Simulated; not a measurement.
# NbRb2Cl6, a composed functional: a self-consistent calculation at fixed positions

Program: an electronic-structure code (development build), plane waves with its own PAW datasets. The cell is a known structure type with other elements put in, at an estimated volume. It was generated, and needn't be a real material.

## Input

Lengths are in Å, energies in eV and positions fractional. Keys for the starting density, mixing and convergence are left out.

```yaml
crystal:
  lattice:
    - [0.0, 5.01170507, 5.01170507]
    - [5.01170507, 0.0, 5.01170507]
    - [5.01170507, 5.01170507, 0.0]
  atoms:
    - { symbol: Nb, position: [0.0, 0.0, 0.0] }
    - { symbol: Rb, position: [0.25, 0.25, 0.25] }
    - { symbol: Rb, position: [0.75, 0.75, 0.75] }
    - { symbol: Cl, position: [0.237, 0.763, 0.763] }
    - { symbol: Cl, position: [0.763, 0.237, 0.763] }
    - { symbol: Cl, position: [0.763, 0.237, 0.237] }
    - { symbol: Cl, position: [0.237, 0.763, 0.237] }
    - { symbol: Cl, position: [0.763, 0.763, 0.237] }
    - { symbol: Cl, position: [0.237, 0.237, 0.763] }
kpoints:
  mp_grid: { grid: [3, 3, 3], shift: [0.0, 0.0, 0.0] }
magnetization:
  spin_polarized: false
scf:
  occupations: { method: methfessel_paxton, width: 0.1495 }
  lower_state_search: "off"
hamiltonian:
  pseudopotentials: { kind: paw }
  xc:
    exchange: { pbe: { weight: 1.0, kappa: 0.632, mu: 0.1637 } }
    correlation: lyp
basis:
  ecutwfc: 420
```

## Result

- Free energy: -17395.0725 eV per cell, -1932.7858 eV per atom (its zero depends on the PAW datasets)
- Energy extrapolated to zero smearing: -17395.0696 eV per cell
- Valence electrons: 73
- k-points at the start of the run: 4
- Spin: not polarised

Electrons near each atom are the smooth valence density's integral over a sphere (radii in Å: Nb 1.40, Rb 1.40, Cl 1.28). The spheres may overlap, only waves up to 11 Å⁻¹ are summed, and the values aren't ionic charges.

| Atom | Electrons |
|---|---|
| Nb 1 | 11.45 |
| Rb 2 | 7.42 |
| Rb 3 | 7.42 |
| Cl 4 | 6.25 |
| Cl 5 | 6.25 |
| Cl 6 | 6.25 |
| Cl 7 | 6.25 |
| Cl 8 | 6.25 |
| Cl 9 | 6.25 |

Long-wave Fourier components of the smooth valence density, as its integral over the cell times exp(-iG·r), in electrons:

| h k l | d, Å | Re | Im |
|---|---|---|---|
| 0 0 1 | 5.787 | 13.3 | 0.00 |
| 0 1 0 | 5.787 | 13.3 | 0.00 |
| 1 0 0 | 5.787 | 13.3 | 0.00 |
| 1 1 1 | 5.787 | 13.3 | 0.00 |
| 0 1 1 | 5.012 | 8.06 | 0.00 |
| 1 0 1 | 5.012 | 8.06 | 0.00 |
| 1 1 0 | 5.012 | 8.06 | 0.00 |
| 0 1 -1 | 3.544 | 9.43 | 0.00 |
| 1 0 -1 | 3.544 | 9.43 | 0.00 |
| 1 1 2 | 3.544 | 9.43 | 0.00 |
| 1 2 1 | 3.544 | 9.43 | 0.00 |
| 1 -1 0 | 3.544 | 9.43 | 0.00 |
| 2 1 1 | 3.544 | 9.43 | 0.00 |
| 0 1 2 | 3.022 | 6.14 | 0.00 |

This state isn't known to be the ground state.
